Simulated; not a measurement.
# Ni2I4N2Nb2Cr2, a composed functional: a self-consistent calculation at fixed positions

Program: an electronic-structure code (development build), plane waves with its own PAW datasets. The cell is a stack of two films. It was generated, and needn't be a real material.

## Input

Lengths are in Å, energies in eV and positions fractional. Keys for the starting density, mixing and convergence are left out.

```yaml
crystal:
  lattice:
    - [3.500936, 0.015992, -0.012112]
    - [-0.035365, -7.849805, 0.030572]
    - [-0.035369, -0.04037, 10.242882]
  atoms:
    - { symbol: Ni, position: [0.949777, 0.143507, 0.162775] }
    - { symbol: Ni, position: [0.445704, 0.386509, 0.471532] }
    - { symbol: I, position: [0.476158, 0.868366, 0.168284] }
    - { symbol: I, position: [0.94197, 0.136413, 0.490438] }
    - { symbol: I, position: [0.423257, 0.384351, 0.159125] }
    - { symbol: I, position: [0.95372, 0.63249, 0.469937] }
    - { symbol: "N", position: [0.05622, 0.908325, 0.761589] }
    - { symbol: "N", position: [0.581499, 0.61784, 0.893191] }
    - { symbol: Nb, position: [0.048908, 0.588635, 0.761216] }
    - { symbol: Nb, position: [0.553178, 0.950421, 0.886633] }
    - { symbol: Cr, position: [0.077598, 0.174727, 0.767627] }
    - { symbol: Cr, position: [0.586841, 0.373534, 0.890873] }
kpoints:
  mp_grid: { grid: [5, 3, 2], shift: [0.0, 0.0, 0.5] }
magnetization:
  spin_polarized: false
scf:
  occupations: { method: methfessel_paxton, width: 0.0578 }
  lower_state_search: "off"
hamiltonian:
  pseudopotentials: { kind: paw }
  xc:
    exchange: { pbe: { weight: 1.0, kappa: 0.635, mu: 0.2726 } }
    correlation: { pbe: { weight: 1.0, beta: 0.0618 } }
basis:
  ecutwfc: 420
```

## Result

- Free energy: -58657.9649 eV per cell, -4888.1637 eV per atom (its zero depends on the PAW datasets)
- Energy extrapolated to zero smearing: -58657.9650 eV per cell
- Valence electrons: 168
- k-points at the start of the run: 15
- Spin: not polarised

Electrons near each atom are the smooth valence density's integral over a sphere (radii in Å: Ni 1.38, I 1.40, N 1.02, Nb 1.40, Cr 1.40). The spheres may overlap, only waves up to 11 Å⁻¹ are summed, and the values aren't ionic charges.

| Atom | Electrons |
|---|---|
| Ni 1 | 17.35 |
| Ni 2 | 17.41 |
| I 3 | 15.10 |
| I 4 | 15.11 |
| I 5 | 15.14 |
| I 6 | 15.14 |
| N 7 | 4.73 |
| N 8 | 4.77 |
| Nb 9 | 11.12 |
| Nb 10 | 11.12 |
| Cr 11 | 13.21 |
| Cr 12 | 13.43 |

Long-wave Fourier components of the smooth valence density, as its integral over the cell times exp(-iG·r), in electrons:

| h k l | d, Å | Re | Im |
|---|---|---|---|
| 0 0 1 | 10.242 | 2.70 | 0.14 |
| 0 1 0 | 7.849 | -5.23 | -29.4 |
| 0 1 1 | 6.254 | 9.48 | -3.60 |
| 0 1 -1 | 6.207 | 21.5 | 7.05 |
| 0 0 2 | 5.121 | 0.25 | 4.32 |
| 0 1 2 | 4.304 | -23.0 | -19.0 |
| 0 1 -2 | 4.274 | -11.9 | 11.5 |
| 0 2 0 | 3.925 | 2.33 | -0.61 |
| 0 2 1 | 3.674 | 16.0 | 26.5 |
| 0 2 -1 | 3.655 | -8.26 | 14.4 |
| 1 0 0 | 3.501 | 0.94 | 1.26 |
| 0 0 3 | 3.414 | -85.9 | -19.6 |
| 1 0 -1 | 3.320 | -23.6 | -10.2 |
| 1 0 1 | 3.306 | -23.1 | 15.9 |

This state isn't known to be the ground state.
